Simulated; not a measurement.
# N2Zn2Li2MnAsO4, a composed functional: a self-consistent calculation at fixed positions

Program: an electronic-structure code (development build), plane waves with its own PAW datasets. The cell is a stack of two films. It was generated, and needn't be a real material.

## Input

Lengths are in Å, energies in eV and positions fractional. Keys for the starting density, mixing and convergence are left out.

```yaml
crystal:
  lattice:
    - [4.091241, 0.025892, -0.000243]
    - [-2.017533, -3.541255, -0.015327]
    - [-0.0006, 0.043778, 10.409827]
  atoms:
    - { symbol: "N", position: [0.605882, 0.569154, 0.087548] }
    - { symbol: "N", position: [0.207833, 0.895203, 0.29935] }
    - { symbol: Zn, position: [0.897384, 0.260331, 0.043426] }
    - { symbol: Zn, position: [0.536102, 0.578799, 0.239269] }
    - { symbol: Li, position: [0.211941, 0.922531, 0.147383] }
    - { symbol: Li, position: [0.861006, 0.224111, 0.327828] }
    - { symbol: Mn, position: [0.944825, 0.829186, 0.833594] }
    - { symbol: As, position: [0.31439, 0.539074, 0.686025] }
    - { symbol: O, position: [0.560955, 0.796108, 0.489722] }
    - { symbol: O, position: [0.515213, 0.80318, 0.898821] }
    - { symbol: O, position: [0.82526, 0.390143, 0.765661] }
    - { symbol: O, position: [0.139277, 0.038224, 0.625666] }
kpoints:
  mp_grid: { grid: [5, 5, 2], shift: [0.5, 0.0, 0.5] }
magnetization:
  spin_polarized: false
scf:
  occupations: { method: methfessel_paxton, width: 0.0103 }
  lower_state_search: "off"
hamiltonian:
  pseudopotentials: { kind: paw }
  xc: { exchange: { slater: 0.58, pbe: 0.42 }, correlation: vwn5 }
basis:
  ecutwfc: 420
```

## Result

- Free energy: -18694.1268 eV per cell, -1557.8439 eV per atom (its zero depends on the PAW datasets)
- Energy extrapolated to zero smearing: -18694.1268 eV per cell
- Valence electrons: 94
- k-points at the start of the run: 25
- Spin: not polarised

Electrons near each atom are the smooth valence density's integral over a sphere (radii in Å: N 1.02, Zn 1.40, Li 1.40, Mn 1.40, As 1.40, O 0.95). The spheres may overlap, only waves up to 11 Å⁻¹ are summed, and the values aren't ionic charges.

| Atom | Electrons |
|---|---|
| N 1 | 4.87 |
| N 2 | 4.54 |
| Zn 3 | 11.08 |
| Zn 4 | 12.18 |
| Li 5 | 4.24 |
| Li 6 | 2.77 |
| Mn 7 | 15.12 |
| As 8 | 14.07 |
| O 9 | 5.27 |
| O 10 | 5.53 |
| O 11 | 5.65 |
| O 12 | 5.47 |

Long-wave Fourier components of the smooth valence density, as its integral over the cell times exp(-iG·r), in electrons:

| h k l | d, Å | Re | Im |
|---|---|---|---|
| 0 0 1 | 10.409 | 11.7 | 12.2 |
| 0 0 2 | 5.205 | -18.5 | -4.87 |
| 1 0 0 | 3.542 | 0.32 | 2.50 |
| 1 -1 0 | 3.537 | 12.2 | 12.2 |
| 0 1 0 | 3.528 | -8.02 | 15.7 |
| 0 0 3 | 3.470 | 1.61 | -1.22 |
| 1 0 -1 | 3.358 | 3.76 | 1.09 |
| 1 -1 1 | 3.353 | -3.84 | -1.43 |
| 0 1 -1 | 3.350 | 4.36 | -3.52 |
| 1 0 1 | 3.349 | 13.4 | 26.2 |
| 1 -1 -1 | 3.345 | -0.40 | -2.11 |
| 0 1 1 | 3.333 | -6.54 | -1.86 |
| 1 0 -2 | 2.934 | 12.1 | 3.05 |
| 0 1 -2 | 2.932 | 24.0 | -21.2 |

This state isn't known to be the ground state.
